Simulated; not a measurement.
# Sn2Nb6, r2SCAN0: a self-consistent calculation at fixed positions

Program: an electronic-structure code (development build), plane waves with its own PAW datasets. The cell is strained, with displaced atoms. It was generated, and needn't be a real material.

## Input

Lengths are in Å, energies in eV and positions fractional. Keys for the starting density, mixing and convergence are left out.

```yaml
crystal:
  lattice:
    - [5.370308, -0.071858, 0.016285]
    - [-0.071858, 5.370969, -0.007651]
    - [0.016285, -0.007651, 5.470993]
  atoms:
    - { symbol: Sn, position: [0.987086, 0.002487, 0.983964] }
    - { symbol: Sn, position: [0.50353, 0.492687, 0.516981] }
    - { symbol: Nb, position: [0.220796, 0.988173, 0.516362] }
    - { symbol: Nb, position: [0.512202, 0.750682, 0.008396] }
    - { symbol: Nb, position: [0.742454, 0.99016, 0.493321] }
    - { symbol: Nb, position: [0.481355, 0.240278, 0.036962] }
    - { symbol: Nb, position: [0.006941, 0.486436, 0.754389] }
    - { symbol: Nb, position: [0.038905, 0.490125, 0.23828] }
kpoints:
  mp_grid: { grid: [2, 2, 2], shift: [0, 0, 0] }
magnetization:
  spin_polarized: false
scf:
  occupations: { method: fermi_dirac }
hamiltonian:
  pseudopotentials: { kind: paw }
  xc: r2scan0
basis:
  ecutwfc: 500
```

## Result

The hybrid ran on the mesh above. Its free energy and density were then corrected to a 4×4×4 mesh, by adding the change that an r2SCAN run showed between the two meshes.

- Free energy: -39454.2315 eV per cell, -4931.7789 eV per atom (its zero depends on the PAW datasets)
- Valence electrons: 106
- k-points at the start of the run: 8
- Spin: not polarised

Electrons near each atom are the smooth valence density's integral over a sphere (radii in Å: Sn 1.40, Nb 1.40). The spheres may overlap, only waves up to 11 Å⁻¹ are summed, and the values aren't ionic charges.

| Atom | Electrons |
|---|---|
| Sn 1 | 12.53 |
| Sn 2 | 12.49 |
| Nb 3 | 11.29 |
| Nb 4 | 11.27 |
| Nb 5 | 11.28 |
| Nb 6 | 11.30 |
| Nb 7 | 11.26 |
| Nb 8 | 11.26 |

Long-wave Fourier components of the smooth valence density, as its integral over the cell times exp(-iG·r), in electrons:

| h k l | d, Å | Re | Im |
|---|---|---|---|
| 0 0 1 | 5.471 | 0.87 | 0.08 |
| 0 1 0 | 5.370 | 0.70 | -0.82 |
| 1 0 0 | 5.369 | 1.19 | -2.06 |
| 1 -1 0 | 3.848 | 5.13 | 4.06 |
| 1 0 1 | 3.843 | 1.64 | 2.73 |
| 0 1 -1 | 3.837 | 3.50 | -1.02 |
| 0 1 1 | 3.827 | 0.87 | -0.38 |
| 1 0 -1 | 3.821 | 3.18 | -2.89 |
| 1 1 0 | 3.747 | 1.73 | 2.18 |
| 1 -1 1 | 3.157 | 0.25 | 3.14 |
| 1 -1 -1 | 3.139 | -1.71 | 0.28 |
| 1 1 1 | 3.095 | 0.15 | 2.12 |
| 1 1 -1 | 3.088 | -7.28 | -2.20 |
| 0 0 2 | 2.736 | 26.2 | -4.74 |

This state isn't known to be the ground state.
